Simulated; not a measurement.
# Er12Al4, PBE: a self-consistent calculation at fixed positions

Program: an electronic-structure code (development build), plane waves with its own PAW datasets. The cell is a known structure type with other elements put in, at an estimated volume. It was generated, and needn't be a real material.

## Input

Lengths are in Å, energies in eV and positions fractional. Keys for the starting density, mixing and convergence are left out.

```yaml
crystal:
  lattice:
    - [11.807469, 0.0, 0.0]
    - [0.0, 5.057365, 0.0]
    - [0.035087, 0.0, 6.48463]
  atoms:
    - { symbol: Er, position: [0.652, 0.25, 0.495] }
    - { symbol: Er, position: [0.348, 0.75, 0.505] }
    - { symbol: Er, position: [0.19, 0.25, 0.044] }
    - { symbol: Er, position: [0.81, 0.75, 0.956] }
    - { symbol: Er, position: [0.435, 0.25, 0.791] }
    - { symbol: Er, position: [0.565, 0.75, 0.209] }
    - { symbol: Al, position: [0.158, 0.25, 0.5] }
    - { symbol: Al, position: [0.842, 0.75, 0.5] }
    - { symbol: Er, position: [0.937, 0.25, 0.218] }
    - { symbol: Er, position: [0.063, 0.75, 0.782] }
    - { symbol: Al, position: [0.69, 0.25, 0.95] }
    - { symbol: Al, position: [0.31, 0.75, 0.05] }
    - { symbol: Er, position: [0.402, 0.25, 0.265] }
    - { symbol: Er, position: [0.598, 0.75, 0.735] }
    - { symbol: Er, position: [0.929, 0.25, 0.736] }
    - { symbol: Er, position: [0.071, 0.75, 0.264] }
kpoints:
  mp_grid: { grid: [2, 4, 3], shift: [0.0, 0.5, 0.0] }
magnetization:
  spin_polarized: false
scf:
  occupations: { method: fermi_dirac, width: 0.0411 }
  lower_state_search: "off"
hamiltonian:
  pseudopotentials: { kind: paw }
  xc: pbe
basis:
  ecutwfc: 420
```

## Result

- Free energy: -147181.0124 eV per cell, -9198.8133 eV per atom (its zero depends on the PAW datasets)
- Energy extrapolated to zero smearing: -147180.2134 eV per cell
- Valence electrons: 276
- k-points at the start of the run: 8
- Spin: not polarised

Electrons near each atom are the smooth valence density's integral over a sphere (radii in Å: Er 1.40, Al 1.40). The spheres may overlap, only waves up to 11 Å⁻¹ are summed, and the values aren't ionic charges.

| Atom | Electrons |
|---|---|
| Er 1 | 20.12 |
| Er 2 | 20.12 |
| Er 3 | 20.21 |
| Er 4 | 20.21 |
| Er 5 | 20.12 |
| Er 6 | 20.12 |
| Al 7 | 2.01 |
| Al 8 | 2.01 |
| Er 9 | 20.14 |
| Er 10 | 20.14 |
| Al 11 | 2.12 |
| Al 12 | 2.12 |
| Er 13 | 20.26 |
| Er 14 | 20.26 |
| Er 15 | 20.18 |
| Er 16 | 20.18 |

Long-wave Fourier components of the smooth valence density, as its integral over the cell times exp(-iG·r), in electrons:

| h k l | d, Å | Re | Im |
|---|---|---|---|
| 1 0 0 | 11.807 | -4.07 | 0.00 |
| 0 0 1 | 6.485 | 9.12 | 0.00 |
| 2 0 0 | 5.904 | 45.2 | 0.00 |
| 1 0 1 | 5.697 | 10.8 | 0.00 |
| 1 0 -1 | 5.671 | 49.6 | 0.00 |
| 1 1 0 | 4.649 | -9.57 | 0.00 |
| 1 -1 0 | 4.649 | 9.57 | 0.00 |
| 2 0 1 | 4.377 | -7.36 | 0.00 |
| 2 0 -1 | 4.354 | -4.45 | 0.00 |
| 0 1 1 | 3.988 | -9.97 | 0.00 |
| 0 1 -1 | 3.988 | 9.97 | 0.00 |
| 3 0 0 | 3.936 | 20.0 | 0.00 |
| 2 1 0 | 3.841 | 47.4 | 0.00 |
| 2 -1 0 | 3.841 | -47.4 | 0.00 |

This state isn't known to be the ground state.
